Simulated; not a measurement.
# BaB2O5Cu, a composed functional: a self-consistent calculation at fixed positions

Program: an electronic-structure code (development build), plane waves with its own PAW datasets. The cell matches entry 1510883 of the Crystallography Open Database, at 1.029 times its volume per atom.

## Input

Lengths are in Å, energies in eV and positions fractional. Keys for the starting density, mixing and convergence are left out.

```yaml
crystal:
  lattice:
    - [3.27308, 4.625718, 0.0]
    - [3.27308, -4.625718, 0.0]
    - [0.428736, 0.0, -3.985456]
  atoms:
    - { symbol: Ba, position: [0.0, 0.0, 0.0] }
    - { symbol: B, position: [0.4879, 0.8705, 0.6] }
    - { symbol: B, position: [0.1295, 0.5121, 0.4] }
    - { symbol: O, position: [0.238, 0.762, 0.5] }
    - { symbol: O, position: [0.5411, 0.0853, 0.757] }
    - { symbol: O, position: [0.9147, 0.4589, 0.243] }
    - { symbol: O, position: [0.6666, 0.7608, 0.535] }
    - { symbol: O, position: [0.2392, 0.3334, 0.465] }
    - { symbol: Cu, position: [0.5898, 0.4102, 0.5] }
kpoints:
  mp_grid: { grid: [2, 2, 3], shift: [0, 0, 0] }
magnetization:
  spin_polarized: false
scf:
  occupations: { method: fermi_dirac }
hamiltonian:
  pseudopotentials: { kind: paw }
  xc:
    exchange: pbe
    correlation: pbe
    exx: { coeff: 0.319, omega: 0.308 }
basis:
  ecutwfc: 420
```

## Result

The hybrid ran on the mesh above. Its free energy and density were then corrected to a 4×4×5 mesh, by adding the change that a PBE run showed between the two meshes.

- Free energy: -15734.6041 eV per cell, -1748.2893 eV per atom (its zero depends on the PAW datasets)
- Valence electrons: 65
- k-points at the start of the run: 6
- Spin: not polarised

Electrons near each atom are the smooth valence density's integral over a sphere (radii in Å: Ba 1.40, B 1.15, O 0.95, Cu 1.40). The spheres may overlap, only waves up to 11 Å⁻¹ are summed, and the values aren't ionic charges.

| Atom | Electrons |
|---|---|
| Ba 1 | 7.34 |
| B 2 | 5.20 |
| B 3 | 5.20 |
| O 4 | 5.99 |
| O 5 | 5.89 |
| O 6 | 5.89 |
| O 7 | 5.90 |
| O 8 | 5.90 |
| Cu 9 | 19.03 |

Long-wave Fourier components of the smooth valence density, as its integral over the cell times exp(-iG·r), in electrons:

| h k l | d, Å | Re | Im |
|---|---|---|---|
| 0 1 0 | 5.323 | -11.0 | -5.53 |
| 1 0 0 | 5.323 | -11.0 | 5.53 |
| 1 -1 0 | 4.626 | 3.53 | -10.3 |
| 0 0 1 | 3.986 | -28.4 | 0.00 |
| 0 1 1 | 3.333 | 17.6 | 12.4 |
| 1 0 1 | 3.333 | 17.6 | -12.4 |
| 1 1 0 | 3.254 | 6.73 | 0.00 |
| 0 1 -1 | 3.064 | 19.0 | -8.58 |
| 1 0 -1 | 3.064 | 19.0 | 8.58 |
| 1 -1 1 | 3.019 | -4.72 | 7.40 |
| 1 -1 -1 | 3.019 | -4.72 | 7.40 |
| 1 -2 0 | 2.787 | 4.52 | 13.9 |
| 2 -1 0 | 2.787 | 4.52 | 13.9 |
| 1 1 1 | 2.664 | -11.6 | 0.00 |

This state isn't known to be the ground state.
